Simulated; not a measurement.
# Cu3RuSe4, PBE with spin-orbit coupling: a self-consistent calculation at fixed positions

Program: an electronic-structure code (development build), plane waves with its own PAW datasets. The cell is a known structure type with other elements put in, at an estimated volume. It was generated, and needn't be a real material.

## Input

Lengths are in Å, energies in eV and positions fractional. Keys for the starting density, mixing and convergence are left out.

```yaml
crystal:
  lattice:
    - [5.705832, 0.0, 0.0]
    - [0.0, 5.705832, 0.0]
    - [0.0, 0.0, 5.705832]
  atoms:
    - { symbol: Cu, position: [0.5, 0.0, 0.0], spin: 1, spin_axis: [0.0, 0.0, 1.0] }
    - { symbol: Cu, position: [0.0, 0.5, 0.0], spin: 1, spin_axis: [0.0, 0.0, 1.0] }
    - { symbol: Cu, position: [0.0, 0.0, 0.5], spin: 1, spin_axis: [0.0, 0.0, 1.0] }
    - { symbol: Ru, position: [0.0, 0.0, 0.0], spin: 2, spin_axis: [0.0, 0.0, 1.0] }
    - { symbol: Se, position: [0.2372, 0.2372, 0.2372] }
    - { symbol: Se, position: [0.2372, 0.7628, 0.7628] }
    - { symbol: Se, position: [0.7628, 0.7628, 0.2372] }
    - { symbol: Se, position: [0.7628, 0.2372, 0.7628] }
kpoints:
  mp_grid: { grid: [3, 3, 3], shift: [0.0, 0.0, 0.0] }
magnetization:
  noncollinear: true
  spin_orbit: true
scf:
  occupations: { method: fermi_dirac }
hamiltonian:
  pseudopotentials: { kind: paw_fr }
  xc: pbe
basis:
  ecutwfc: 420
```

## Result

- Free energy: -47634.7418 eV per cell, -5954.3427 eV per atom (its zero depends on the PAW datasets)
- Energy extrapolated to zero smearing: -47634.6423 eV per cell
- Valence electrons: 137
- k-points at the start of the run: 7
- Spin: spinor wavefunctions, with every site's spin moment under 0.01 μB

Electrons near each atom are the smooth valence density's integral over a sphere (radii in Å: Cu 1.40, Ru 1.40, Se 1.40). The spheres may overlap, only waves up to 11 Å⁻¹ are summed, and the values aren't ionic charges.

| Atom | Electrons |
|---|---|
| Cu 1 | 18.62 |
| Cu 2 | 18.62 |
| Cu 3 | 18.62 |
| Ru 4 | 15.34 |
| Se 5 | 15.17 |
| Se 6 | 15.17 |
| Se 7 | 15.17 |
| Se 8 | 15.17 |

Long-wave Fourier components of the smooth valence density, as its integral over the cell times exp(-iG·r), in electrons:

| h k l | d, Å | Re | Im |
|---|---|---|---|
| 0 0 1 | 5.706 | 35.7 | 0.00 |
| 0 1 0 | 5.706 | 35.7 | 0.00 |
| 1 0 0 | 5.706 | 35.7 | 0.00 |
| 0 1 1 | 4.035 | -4.03 | 0.00 |
| 0 1 -1 | 4.035 | -4.03 | 0.00 |
| 1 0 1 | 4.035 | -4.03 | 0.00 |
| 1 0 -1 | 4.035 | -4.03 | 0.00 |
| 1 1 0 | 4.035 | -4.03 | 0.00 |
| 1 -1 0 | 4.035 | -4.03 | 0.00 |
| 1 1 1 | 3.294 | -34.9 | 45.5 |
| 1 1 -1 | 3.294 | -34.9 | -45.5 |
| 1 -1 1 | 3.294 | -34.9 | -45.5 |
| 1 -1 -1 | 3.294 | -34.9 | 45.5 |
| 0 0 2 | 2.853 | 10.4 | 0.00 |

This state isn't known to be the ground state.
